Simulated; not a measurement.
# NiCo3Zn2, r2SCAN: a self-consistent calculation at fixed positions

Program: an electronic-structure code (development build), plane waves with its own PAW datasets. The cell is a crystal's, with a point defect. It was generated, and needn't be a real material.

## Input

Lengths are in Å, energies in eV and positions fractional. Keys for the starting density, mixing and convergence are left out.

```yaml
crystal:
  lattice:
    - [-0.016202, 3.223964, 3.196623]
    - [3.198189, 0.020466, 3.159954]
    - [3.231116, 3.220222, -0.012461]
  atoms:
    - { symbol: Ni, position: [0.651371, 0.636505, 0.613801] }
    - { symbol: Co, position: [0.112992, 0.625317, 0.63818] }
    - { symbol: Co, position: [0.634909, 0.686309, 0.07716] }
    - { symbol: Co, position: [0.607318, 0.206409, 0.562886] }
    - { symbol: Zn, position: [0.051183, 0.974759, 0.027686] }
    - { symbol: Zn, position: [0.298813, 0.246364, 0.256375] }
kpoints:
  mp_grid: { grid: [5, 5, 5], shift: [0.0, 0.0, 0.5] }
magnetization:
  spin_polarized: false
scf:
  occupations: { method: fermi_dirac }
  lower_state_search: "off"
hamiltonian:
  pseudopotentials: { kind: paw }
  xc: r2scan
basis:
  ecutwfc: 500
```

## Result

- Free energy: -27888.5059 eV per cell, -4648.0843 eV per atom (its zero depends on the PAW datasets)
- Energy extrapolated to zero smearing: -27888.3947 eV per cell
- Valence electrons: 93
- k-points at the start of the run: 63
- Spin: not polarised

Electrons near each atom are the smooth valence density's integral over a sphere (radii in Å: Ni 1.38, Co 1.39, Zn 1.40). The spheres may overlap, only waves up to 11 Å⁻¹ are summed, and the values aren't ionic charges.

| Atom | Electrons |
|---|---|
| Ni 1 | 18.46 |
| Co 2 | 17.59 |
| Co 3 | 17.52 |
| Co 4 | 17.55 |
| Zn 5 | 11.60 |
| Zn 6 | 11.57 |

Long-wave Fourier components of the smooth valence density, as its integral over the cell times exp(-iG·r), in electrons:

| h k l | d, Å | Re | Im |
|---|---|---|---|
| 1 0 0 | 3.724 | -12.1 | 10.2 |
| 0 0 1 | 3.718 | -11.9 | 8.21 |
| 1 1 1 | 3.699 | -6.98 | -13.3 |
| 0 1 0 | 3.667 | -11.7 | 12.6 |
| 0 1 1 | 3.222 | 1.56 | -1.08 |
| 1 0 1 | 3.212 | 1.41 | -0.88 |
| 1 1 0 | 3.184 | -4.60 | 0.64 |
| 1 0 -1 | 2.283 | 14.8 | -6.44 |
| 1 1 2 | 2.281 | 11.2 | -3.54 |
| 2 1 1 | 2.270 | 10.6 | -6.53 |
| 1 -1 0 | 2.269 | 15.3 | -10.3 |
| 0 1 -1 | 2.253 | 20.8 | 16.9 |
| 1 2 1 | 2.248 | 12.9 | -0.75 |
| 0 1 2 | 1.950 | 21.2 | 18.0 |

This state isn't known to be the ground state.
